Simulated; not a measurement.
# Cr2BaGa2, HSE06: a self-consistent calculation at fixed positions

Program: an electronic-structure code (development build), plane waves with its own PAW datasets. The cell is a known structure type with other elements put in, at an estimated volume. It was generated, and needn't be a real material.

## Input

Lengths are in Å, energies in eV and positions fractional. Keys for the starting density, mixing and convergence are left out.

```yaml
crystal:
  lattice:
    - [0.0, 3.86936272, 0.0]
    - [3.86936272, 0.0, 0.0]
    - [1.93468136, 1.93468136, -6.26856937]
  atoms:
    - { symbol: Cr, position: [0.75, 0.25, 0.5], spin: 3.0 }
    - { symbol: Cr, position: [0.25, 0.75, 0.5], spin: -3.0 }
    - { symbol: Ba, position: [0.0, 0.0, 0.0] }
    - { symbol: Ga, position: [0.3456, 0.3456, 0.3088] }
    - { symbol: Ga, position: [0.6544, 0.6544, 0.6912] }
kpoints:
  mp_grid: { grid: [5, 5, 3], shift: [0, 0, 0] }
magnetization:
  spin_polarized: true
scf:
  occupations: { method: gaussian, width: 0.0306 }
hamiltonian:
  pseudopotentials: { kind: paw }
  xc: hse06
basis:
  ecutwfc: 420
```

## Result

- Free energy: -20271.3918 eV per cell, -4054.2784 eV per atom (its zero depends on the PAW datasets)
- Energy extrapolated to zero smearing: -20271.3918 eV per cell
- Valence electrons: 64
- k-points at the start of the run: 24
- Spin: collinear
- Total spin moment of the cell: about 0.7 μB

Electrons near each atom are the smooth valence density's integral over a sphere (radii in Å: Cr 1.40, Ba 1.40, Ga 1.40). The spheres may overlap, only waves up to 11 Å⁻¹ are summed, and the values aren't ionic charges. The spin moments are the program's own, from other spheres that don't overlap.

| Atom | Electrons | Spin moment, μB |
|---|---|---|
| Cr 1 | 13.81 | 3.17 |
| Cr 2 | 13.83 | -2.95 |
| Ba 3 | 7.41 | 0.05 |
| Ga 4 | 12.75 | 0.03 |
| Ga 5 | 12.75 | 0.03 |

Long-wave Fourier components of the smooth valence density, as its integral over the cell times exp(-iG·r), in electrons:

| h k l | d, Å | Re | Im |
|---|---|---|---|
| 0 0 1 | 6.269 | -26.3 | 0.00 |
| 0 1 0 | 3.697 | -6.67 | 0.06 |
| 0 1 1 | 3.697 | -6.66 | -0.06 |
| 1 0 0 | 3.697 | -6.67 | -0.06 |
| 1 0 1 | 3.697 | -6.66 | 0.06 |
| 0 0 2 | 3.134 | 9.22 | 0.00 |
| 0 1 2 | 2.839 | 20.1 | -0.08 |
| 0 1 -1 | 2.839 | 20.1 | 0.08 |
| 1 0 2 | 2.839 | 20.1 | 0.08 |
| 1 0 -1 | 2.839 | 20.1 | -0.08 |
| 1 1 1 | 2.736 | 2.57 | 0.00 |
| 1 -1 0 | 2.736 | 2.58 | 0.00 |
| 1 1 0 | 2.508 | 12.8 | 0.00 |
| 1 1 2 | 2.508 | 12.8 | 0.00 |

This state isn't known to be the ground state.
